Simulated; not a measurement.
# HfCo2Sn, PBEsol: a self-consistent calculation at fixed positions

Program: an electronic-structure code (development build), plane waves with its own PAW datasets. The cell is disordered. It was generated, and needn't be a real material.

## Input

Lengths are in Å, energies in eV and positions fractional. Keys for the starting density, mixing and convergence are left out.

```yaml
crystal:
  lattice:
    - [3.558318, 0.739384, -0.14815]
    - [0.79664, 3.901115, 0.437218]
    - [-0.167264, -0.470443, 4.601492]
  atoms:
    - { symbol: Hf, position: [0.724055, 0.63585, 0.44596] }
    - { symbol: Co, position: [0.672934, 0.826811, 0.935591] }
    - { symbol: Co, position: [0.360036, 0.439107, 0.818276] }
    - { symbol: Sn, position: [0.04895, 0.147073, 0.089257] }
kpoints:
  mp_grid: { grid: [5, 5, 4], shift: [0.0, 0.5, 0.0] }
magnetization:
  spin_polarized: false
scf:
  occupations: { method: fermi_dirac }
  lower_state_search: "off"
hamiltonian:
  pseudopotentials: { kind: paw }
  xc: pbesol
basis:
  ecutwfc: 420
```

## Result

- Free energy: -31731.6760 eV per cell, -7932.9190 eV per atom (its zero depends on the PAW datasets)
- Energy extrapolated to zero smearing: -31731.5971 eV per cell
- Valence electrons: 74
- k-points at the start of the run: 51
- Spin: not polarised

Electrons near each atom are the smooth valence density's integral over a sphere (radii in Å: Hf 1.40, Co 1.39, Sn 1.40). The spheres may overlap, only waves up to 11 Å⁻¹ are summed, and the values aren't ionic charges.

| Atom | Electrons |
|---|---|
| Hf 1 | 24.27 |
| Co 2 | 17.69 |
| Co 3 | 17.21 |
| Sn 4 | 13.00 |

Long-wave Fourier components of the smooth valence density, as the integral over the cell of the density times exp(-iG·r), in electrons:

| h k l | d, Å | Re | Im |
|---|---|---|---|
| 0 0 1 | 4.603 | 8.74 | 6.47 |
| 0 1 0 | 3.688 | -13.5 | 14.2 |
| 1 0 0 | 3.333 | -9.18 | 17.1 |
| 1 1 0 | 3.162 | -17.7 | -9.60 |
| 0 1 1 | 2.941 | 16.0 | -16.4 |
| 1 0 -1 | 2.846 | -8.30 | 0.98 |
| 0 1 -1 | 2.819 | 14.0 | -2.03 |
| 1 1 -1 | 2.686 | 20.4 | 9.73 |
| 1 0 1 | 2.574 | 8.08 | -22.0 |
| 1 1 1 | 2.533 | -15.3 | 10.8 |
| 0 0 2 | 2.301 | 14.0 | 18.9 |
| 1 -1 0 | 2.099 | 29.9 | 9.38 |
| 1 0 -2 | 1.995 | 10.9 | 32.6 |
| 0 1 2 | 1.992 | -8.71 | 2.13 |

This state isn't known to be the ground state. Spin polarisation was switched off, and a magnetic state may lie much lower.
